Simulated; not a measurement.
# Sb2Ca4N2, a composed functional: a self-consistent calculation at fixed positions

Program: an electronic-structure code (development build), plane waves with its own PAW datasets. The cell is a known structure type with other elements put in, at an estimated volume. It was generated, and needn't be a real material.

## Input

Lengths are in Å, energies in eV and positions fractional. Keys for the starting density, mixing and convergence are left out.

```yaml
crystal:
  lattice:
    - [3.571776, 0.0, 0.0]
    - [1.785888, -10.215764, 0.0]
    - [0.0, 0.0, -5.024959]
  atoms:
    - { symbol: Sb, position: [0.03863, 0.92274, 0.75] }
    - { symbol: Sb, position: [0.96137, 0.07726, 0.25] }
    - { symbol: Ca, position: [0.21876, 0.56248, 0.75] }
    - { symbol: Ca, position: [0.78124, 0.43752, 0.25] }
    - { symbol: "N", position: [0.80094, 0.39812, 0.75] }
    - { symbol: "N", position: [0.19906, 0.60188, 0.25] }
    - { symbol: Ca, position: [0.37994, 0.24012, 0.75] }
    - { symbol: Ca, position: [0.62006, 0.75988, 0.25] }
kpoints:
  mp_grid: { grid: [5, 2, 4], shift: [0.0, 0.0, 0.0] }
magnetization:
  spin_polarized: false
scf:
  occupations: { method: fermi_dirac }
  lower_state_search: "off"
hamiltonian:
  pseudopotentials: { kind: paw }
  xc: { exchange: { rpw86: 0.25, pbe: 0.75 }, correlation: vwn5 }
basis:
  ecutwfc: 420
```

## Result

- Free energy: -21273.5305 eV per cell, -2659.1913 eV per atom (its zero depends on the PAW datasets)
- Energy extrapolated to zero smearing: -21273.4904 eV per cell
- Valence electrons: 80
- k-points at the start of the run: 18
- Spin: not polarised

Electrons near each atom are the smooth valence density's integral over a sphere (radii in Å: Sb 1.40, Ca 1.40, N 1.02). The spheres may overlap, only waves up to 11 Å⁻¹ are summed, and the values aren't ionic charges.

| Atom | Electrons |
|---|---|
| Sb 1 | 13.13 |
| Sb 2 | 13.13 |
| Ca 3 | 8.60 |
| Ca 4 | 8.60 |
| N 5 | 4.77 |
| N 6 | 4.77 |
| Ca 7 | 8.53 |
| Ca 8 | 8.53 |

Long-wave Fourier components of the smooth valence density, as its integral over the cell times exp(-iG·r), in electrons:

| h k l | d, Å | Re | Im |
|---|---|---|---|
| 0 1 0 | 10.216 | 1.09 | 0.00 |
| 0 2 0 | 5.108 | 12.2 | 0.00 |
| 0 1 1 | 4.509 | 3.73 | 0.00 |
| 0 1 -1 | 4.509 | -3.73 | 0.00 |
| 0 2 1 | 3.582 | -14.2 | 0.00 |
| 0 2 -1 | 3.582 | 14.2 | 0.00 |
| 1 0 0 | 3.518 | 15.4 | 0.00 |
| 1 1 0 | 3.518 | 15.4 | 0.00 |
| 0 3 0 | 3.405 | -2.23 | 0.00 |
| 1 2 0 | 3.163 | 8.36 | 0.00 |
| 1 -1 0 | 3.163 | 8.36 | 0.00 |
| 1 0 1 | 2.882 | 15.9 | 0.00 |
| 1 0 -1 | 2.882 | -15.9 | 0.00 |
| 1 1 1 | 2.882 | -15.9 | 0.00 |

This state isn't known to be the ground state.
